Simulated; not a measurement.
# Se8Cu4Sm4, a composed functional +U: a self-consistent calculation at fixed positions

Program: an electronic-structure code (development build), plane waves with its own PAW datasets. The cell is a known structure type with other elements put in, at an estimated volume. It was generated, and needn't be a real material.

## Input

Lengths are in Å, energies in eV and positions fractional. Keys for the starting density, mixing and convergence are left out.

```yaml
crystal:
  lattice:
    - [6.67811018, 0.0, 0.0]
    - [0.0, 7.41230517, 0.0]
    - [-0.90810388, 0.0, 7.01691038]
  atoms:
    - { symbol: Se, position: [0.0969, 0.3898, 0.2794] }
    - { symbol: Se, position: [0.9031, 0.8898, 0.2206] }
    - { symbol: Se, position: [0.9031, 0.6102, 0.7206] }
    - { symbol: Se, position: [0.0969, 0.1102, 0.7794] }
    - { symbol: Se, position: [0.5819, 0.2743, 0.9996] }
    - { symbol: Se, position: [0.4181, 0.7743, 0.5004] }
    - { symbol: Se, position: [0.4181, 0.7257, 0.0004] }
    - { symbol: Se, position: [0.5819, 0.2257, 0.4996] }
    - { symbol: Cu, position: [0.0733, 0.6615, 0.0512] }
    - { symbol: Cu, position: [0.9267, 0.1615, 0.4488] }
    - { symbol: Cu, position: [0.9267, 0.3385, 0.9488] }
    - { symbol: Cu, position: [0.0733, 0.8385, 0.5512] }
    - { symbol: Sm, position: [0.30732, 0.04872, 0.19902] }
    - { symbol: Sm, position: [0.69268, 0.54872, 0.30098] }
    - { symbol: Sm, position: [0.69268, 0.95128, 0.80098] }
    - { symbol: Sm, position: [0.30732, 0.45128, 0.69902] }
kpoints:
  mp_grid: { grid: [3, 3, 3], shift: [0.0, 0.5, 0.0] }
magnetization:
  spin_polarized: false
scf:
  occupations: { method: fermi_dirac, width: 0.0247 }
hamiltonian:
  pseudopotentials: { kind: paw }
  xc: { exchange: { pbe: 0.32, b88: 0.68 }, correlation: pbe }
  hubbard:
    projectors: all-electron-ortho-atomic
    sites:
      - { species: Cu, l: d, u: 3.39, j: 0.68 }
      - { species: Sm, l: f, u: 3.3, j: 0.55 }
total_charge: -2
basis:
  ecutwfc: 420
```

## Result

- Free energy: -103366.4366 eV per cell, -6460.4023 eV per atom (its zero depends on the PAW datasets)
- Energy extrapolated to zero smearing: -103366.4208 eV per cell
- Valence electrons: 270
- k-points at the start of the run: 10
- Spin: not polarised

Electrons near each atom are the smooth valence density's integral over a sphere (radii in Å: Se 1.40, Cu 1.40, Sm 1.40). The spheres may overlap, only waves up to 11 Å⁻¹ are summed, and the values aren't ionic charges.

| Atom | Electrons |
|---|---|
| Se 1 | 15.24 |
| Se 2 | 15.24 |
| Se 3 | 15.24 |
| Se 4 | 15.24 |
| Se 5 | 15.25 |
| Se 6 | 15.25 |
| Se 7 | 15.25 |
| Se 8 | 15.25 |
| Cu 9 | 18.69 |
| Cu 10 | 18.69 |
| Cu 11 | 18.69 |
| Cu 12 | 18.69 |
| Sm 13 | 13.80 |
| Sm 14 | 13.80 |
| Sm 15 | 13.80 |
| Sm 16 | 13.80 |

Eigenvalues of the Hubbard occupation matrices (for one spin):

- Cu 9 3d: 0.98 0.98 0.98 0.99 0.99
- Cu 10 3d: 0.98 0.98 0.98 0.99 0.99
- Cu 11 3d: 0.98 0.98 0.98 0.99 0.99
- Cu 12 3d: 0.98 0.98 0.98 0.99 0.99
- Sm 13 4f: 0.01 0.01 0.01 0.01 0.89 0.96 0.97
- Sm 14 4f: 0.01 0.01 0.01 0.01 0.89 0.96 0.97
- Sm 15 4f: 0.01 0.01 0.01 0.01 0.89 0.96 0.97
- Sm 16 4f: 0.01 0.01 0.01 0.01 0.89 0.96 0.97

Long-wave Fourier components of the smooth valence density, as its integral over the cell times exp(-iG·r), in electrons:

| h k l | d, Å | Re | Im |
|---|---|---|---|
| 1 0 0 | 6.623 | 41.6 | 0.00 |
| 0 1 1 | 5.096 | -19.9 | 0.00 |
| 0 1 -1 | 5.096 | -19.9 | 0.00 |
| 1 1 0 | 4.939 | 18.7 | 0.00 |
| 1 -1 0 | 4.939 | -18.7 | 0.00 |
| 1 1 -1 | 4.234 | -10.4 | 0.00 |
| 1 -1 -1 | 4.234 | -10.4 | 0.00 |
| 1 1 1 | 3.868 | -30.6 | 0.00 |
| 1 -1 1 | 3.868 | -30.6 | 0.00 |
| 0 2 0 | 3.706 | -32.0 | 0.00 |
| 0 0 2 | 3.509 | 21.0 | 0.00 |
| 2 0 0 | 3.311 | 48.2 | 0.00 |
| 1 0 -2 | 3.279 | 6.31 | 0.00 |
| 0 2 1 | 3.277 | 6.76 | 0.00 |

This state isn't known to be the ground state.
